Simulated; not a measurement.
# Ag6K2Te4, r2SCAN: a self-consistent calculation at fixed positions

Program: an electronic-structure code (development build), plane waves with its own PAW datasets. The cell matches entry 8103422 of the Crystallography Open Database, at 1.017 times its volume per atom.

## Input

Lengths are in Å, energies in eV and positions fractional. Keys for the starting density, mixing and convergence are left out.

```yaml
crystal:
  lattice:
    - [8.76386613, 2.30635995, 0.0]
    - [8.76386613, -2.30635995, 0.0]
    - [3.60174283, 0.0, -8.35111468]
  atoms:
    - { symbol: Ag, position: [0.0627, 0.0627, 0.9518] }
    - { symbol: Ag, position: [0.9373, 0.9373, 0.0482] }
    - { symbol: Ag, position: [0.6925, 0.6925, 0.5421] }
    - { symbol: Ag, position: [0.3075, 0.3075, 0.4579] }
    - { symbol: K, position: [0.1339, 0.1339, 0.9523] }
    - { symbol: K, position: [0.8661, 0.8661, 0.0477] }
    - { symbol: Te, position: [0.2058, 0.2058, 0.2899] }
    - { symbol: Te, position: [0.7942, 0.7942, 0.7101] }
    - { symbol: Ag, position: [0.5893, 0.5893, 0.3711] }
    - { symbol: Ag, position: [0.4107, 0.4107, 0.6289] }
    - { symbol: Te, position: [0.5175, 0.5175, 0.779] }
    - { symbol: Te, position: [0.4825, 0.4825, 0.221] }
kpoints:
  mp_grid: { grid: [4, 4, 2], shift: [0.5, 0.5, 0.5] }
magnetization:
  spin_polarized: false
scf:
  occupations: { method: fermi_dirac }
  lower_state_search: "off"
hamiltonian:
  pseudopotentials: { kind: paw }
  xc: r2scan
basis:
  ecutwfc: 500
```

## Result

- Free energy: -76581.5678 eV per cell, -6381.7973 eV per atom (its zero depends on the PAW datasets)
- Energy extrapolated to zero smearing: -76581.5323 eV per cell
- Valence electrons: 196
- k-points at the start of the run: 10
- Spin: not polarised

Electrons near each atom are the smooth valence density's integral over a sphere (radii in Å: Ag 1.40, K 1.40, Te 1.40). The spheres may overlap, only waves up to 11 Å⁻¹ are summed, and the values aren't ionic charges.

| Atom | Electrons |
|---|---|
| Ag 1 | 22.37 |
| Ag 2 | 22.37 |
| Ag 3 | 17.99 |
| Ag 4 | 17.99 |
| K 5 | 17.81 |
| K 6 | 17.81 |
| Te 7 | 14.09 |
| Te 8 | 14.09 |
| Ag 9 | 17.98 |
| Ag 10 | 17.98 |
| Te 11 | 14.16 |
| Te 12 | 14.16 |

Long-wave Fourier components of the smooth valence density, as its integral over the cell times exp(-iG·r), in electrons:

| h k l | d, Å | Re | Im |
|---|---|---|---|
| 0 0 1 | 8.351 | -11.7 | 0.00 |
| 1 1 0 | 8.047 | 15.4 | 0.00 |
| 1 1 1 | 7.455 | 34.5 | 0.00 |
| 1 1 -1 | 4.905 | 55.7 | 0.00 |
| 1 1 2 | 4.507 | 37.6 | 0.00 |
| 0 1 0 | 4.434 | -17.6 | 0.00 |
| 1 0 0 | 4.434 | -17.6 | 0.00 |
| 2 2 1 | 4.363 | 12.3 | 0.00 |
| 0 0 2 | 4.176 | 17.2 | 0.00 |
| 0 1 1 | 4.106 | 42.4 | 0.00 |
| 1 0 1 | 4.106 | 42.4 | 0.00 |
| 2 2 0 | 4.024 | 3.97 | 0.00 |
| 0 1 -1 | 3.751 | 67.3 | 0.00 |
| 1 0 -1 | 3.751 | 67.3 | 0.00 |

This state isn't known to be the ground state.
